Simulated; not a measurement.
# Tb2Cl2O4H4, PBE: a self-consistent calculation at fixed positions

Program: an electronic-structure code (development build), plane waves with its own PAW datasets. The cell is disordered. It was generated, and needn't be a real material.

## Input

Lengths are in Å, energies in eV and positions fractional. Keys for the starting density, mixing and convergence are left out.

```yaml
crystal:
  lattice:
    - [4.522574, 0.840556, -0.087255]
    - [-0.825524, 5.690954, -1.027662]
    - [0.324055, -0.63723, 5.674732]
  atoms:
    - { symbol: Tb, position: [0.026937, 0.634166, 0.703308] }
    - { symbol: Tb, position: [0.258314, 0.163005, 0.149834] }
    - { symbol: Cl, position: [0.88302, 0.13447, 0.703259] }
    - { symbol: Cl, position: [0.744068, 0.451366, 0.074702] }
    - { symbol: O, position: [0.513105, 0.887743, 0.722001] }
    - { symbol: O, position: [0.54219, 0.373973, 0.643337] }
    - { symbol: H, position: [0.577366, 0.075633, 0.490656] }
    - { symbol: H, position: [0.904881, 0.868396, 0.268251] }
    - { symbol: O, position: [0.239961, 0.786923, 0.334171] }
    - { symbol: O, position: [0.507424, 0.575058, 0.404584] }
    - { symbol: H, position: [0.709098, 0.240139, 0.388492] }
    - { symbol: H, position: [0.393377, 0.458538, 0.923201] }
kpoints:
  mp_grid: { grid: [4, 3, 4], shift: [0.5, 0.5, 0.5] }
magnetization:
  spin_polarized: false
scf:
  occupations: { method: fermi_dirac }
  lower_state_search: "off"
hamiltonian:
  pseudopotentials: { kind: paw }
  xc: pbe
basis:
  ecutwfc: 420
```

## Result

- Free energy: -24358.7711 eV per cell, -2029.8976 eV per atom (its zero depends on the PAW datasets)
- Energy extrapolated to zero smearing: -24357.9287 eV per cell
- Valence electrons: 80
- k-points at the start of the run: 24
- Spin: not polarised

Electrons near each atom are the smooth valence density's integral over a sphere (radii in Å: Tb 1.40, Cl 1.28, O 0.95, H 0.66). The spheres may overlap, only waves up to 11 Å⁻¹ are summed, and the values aren't ionic charges.

| Atom | Electrons |
|---|---|
| Tb 1 | 16.68 |
| Tb 2 | 16.71 |
| Cl 3 | 6.29 |
| Cl 4 | 6.27 |
| O 5 | 5.41 |
| O 6 | 5.45 |
| H 7 | 0.44 |
| H 8 | 0.49 |
| O 9 | 5.36 |
| O 10 | 5.37 |
| H 11 | 0.55 |
| H 12 | 0.54 |

Long-wave Fourier components of the smooth valence density, as its integral over the cell times exp(-iG·r), in electrons:

| h k l | d, Å | Re | Im |
|---|---|---|---|
| 0 1 0 | 5.582 | -6.56 | -0.87 |
| 0 0 1 | 5.469 | -4.38 | 6.14 |
| 0 1 -1 | 4.643 | 17.7 | -4.68 |
| 1 0 0 | 4.595 | 1.25 | -10.9 |
| 1 1 0 | 3.637 | -2.86 | -1.28 |
| 1 0 1 | 3.571 | -11.1 | 5.33 |
| 1 0 -1 | 3.467 | 15.8 | -12.9 |
| 1 -1 0 | 3.465 | -1.86 | -15.2 |
| 0 1 1 | 3.437 | -5.52 | -18.9 |
| 1 1 -1 | 3.291 | 4.64 | -7.09 |
| 1 -1 1 | 3.241 | 3.05 | -21.5 |
| 0 2 -1 | 2.845 | 1.03 | -5.52 |
| 1 1 1 | 2.820 | -25.2 | -9.16 |
| 0 1 -2 | 2.800 | 9.51 | -5.41 |

This state isn't known to be the ground state.
